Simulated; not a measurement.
# VCl2, a composed functional: a self-consistent calculation at fixed positions

Program: an electronic-structure code (development build), plane waves with its own PAW datasets. The cell is a known structure type with other elements put in, at an estimated volume. It was generated, and needn't be a real material.

## Input

Lengths are in Å, energies in eV and positions fractional. Keys for the starting density, mixing and convergence are left out.

```yaml
crystal:
  lattice:
    - [3.78168566, 0.0, 0.0]
    - [-1.89084333, 3.27503632, 0.0]
    - [-1.89084333, 1.09167844, 5.93372933]
  atoms:
    - { symbol: V, position: [0.0, 0.0, 0.0], spin: 2.0 }
    - { symbol: Cl, position: [0.25, 0.75, 0.75] }
    - { symbol: Cl, position: [0.75, 0.25, 0.25] }
kpoints:
  mp_grid: { grid: [3, 3, 2], shift: [0, 0, 0] }
magnetization:
  spin_polarized: true
scf:
  occupations: { method: gaussian, width: 0.1677 }
hamiltonian:
  pseudopotentials: { kind: paw }
  xc:
    exchange: hjs_pbesol
    correlation: pbesol
    exx: { coeff: 0.267, omega: 0.152 }
basis:
  ecutwfc: 420
```

## Result

The hybrid ran on the mesh above. Its free energy and density were then corrected to a 6×6×3 mesh, by adding the change that a PBEsol run showed between the two meshes.

- Free energy: -5032.1255 eV per cell, -1677.3752 eV per atom (its zero depends on the PAW datasets)
- Valence electrons: 27
- k-points at the start of the run: 8
- Spin: collinear
- Total spin moment of the cell: about 3.0 μB

Electrons near each atom are the smooth valence density's integral over a sphere (radii in Å: V 1.40, Cl 1.28). The spheres may overlap, only waves up to 11 Å⁻¹ are summed, and the values aren't ionic charges. The spin moments are the program's own, from other spheres that don't overlap.

| Atom | Electrons | Spin moment, μB |
|---|---|---|
| V 1 | 11.63 | 2.63 |
| Cl 2 | 6.21 | -0.02 |
| Cl 3 | 6.21 | -0.02 |

Long-wave Fourier components of the smooth valence density, as the integral over the cell of the density times exp(-iG·r), in electrons:

| h k l | d, Å | Re | Im |
|---|---|---|---|
| 0 0 1 | 5.934 | 11.2 | 0.00 |
| 0 1 0 | 3.221 | 8.66 | 0.00 |
| 1 0 0 | 3.221 | 8.66 | 0.00 |
| 1 -1 -1 | 3.221 | 8.66 | 0.00 |
| 0 1 1 | 3.074 | 1.20 | 0.00 |
| 1 0 -1 | 3.074 | 1.20 | 0.00 |
| 1 -1 0 | 3.074 | 1.20 | 0.00 |
| 0 0 2 | 2.967 | 1.42 | 0.00 |
| 0 1 -1 | 2.638 | 13.2 | 0.00 |
| 1 0 1 | 2.638 | 13.2 | 0.00 |
| 1 -1 -2 | 2.638 | 13.2 | 0.00 |
| 1 0 -2 | 2.410 | 6.94 | 0.00 |
| 0 1 2 | 2.410 | 6.94 | 0.00 |
| 1 -1 1 | 2.410 | 6.94 | 0.00 |

This state isn't known to be the ground state. The atoms' spin moments are those before the correction to the finer mesh.
